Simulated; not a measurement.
# V, a composed functional: a self-consistent calculation at fixed positions

Program: an electronic-structure code (development build), plane waves with its own PAW datasets. The system is an isolated atom, molecule or cluster in a periodic box.

## Input

Lengths are in Å, energies in eV and positions fractional. Keys for the starting density, mixing and convergence are left out.

```yaml
crystal:
  lattice:
    - [10.898302, 0.0, 0.0]
    - [0.0, 10.962024, 0.0]
    - [0.0, 0.0, 11.872183]
  atoms:
    - { symbol: V, position: [0.713885, 0.080779, 0.717631] }
kpoints:
  mp_grid: { grid: [1, 1, 1], shift: [0.0, 0.0, 0.0] }
magnetization:
  spin_polarized: false
scf:
  occupations: { method: fermi_dirac, width: 0.0855 }
  lower_state_search: "off"
hamiltonian:
  pseudopotentials: { kind: paw }
  xc:
    exchange: { pbe: { weight: 1.0, kappa: 1.195, mu: 0.1857 } }
    correlation: lyp
basis:
  ecutwfc: 420
```

## Result

- Free energy: -2897.9021 eV per cell, -2897.9021 eV per atom (its zero depends on the PAW datasets)
- Energy extrapolated to zero smearing: -2897.5965 eV per cell
- Valence electrons: 13
- k-points at the start of the run: 1
- Spin: not polarised

Electrons near each atom are the smooth valence density's integral over a sphere (radii in Å: V 1.40). The spheres may overlap, only waves up to 11 Å⁻¹ are summed, and the values aren't ionic charges.

| Atom | Electrons |
|---|---|
| V 1 | 11.42 |

Long-wave Fourier components of the smooth valence density, as its integral over the cell times exp(-iG·r), in electrons:

| h k l | d, Å | Re | Im |
|---|---|---|---|
| 0 0 1 | 11.872 | -2.52 | 12.2 |
| 0 1 0 | 10.962 | 10.8 | -6.01 |
| 1 0 0 | 10.898 | -2.78 | 12.1 |
| 0 1 1 | 8.054 | 3.57 | 11.4 |
| 0 1 -1 | 8.054 | -7.77 | -9.02 |
| 1 0 1 | 8.028 | -10.8 | -4.97 |
| 1 0 -1 | 8.028 | 11.9 | 0.28 |
| 1 1 0 | 7.729 | 3.28 | 11.4 |
| 1 -1 0 | 7.729 | -7.92 | 8.77 |
| 1 1 1 | 6.477 | -11.4 | 0.88 |
| 1 1 -1 | 6.477 | 10.1 | -5.31 |
| 1 -1 1 | 6.477 | -6.75 | -9.20 |
| 1 -1 -1 | 6.477 | 9.84 | 5.78 |
| 0 0 2 | 5.936 | -10.3 | -4.42 |

This state isn't known to be the ground state.
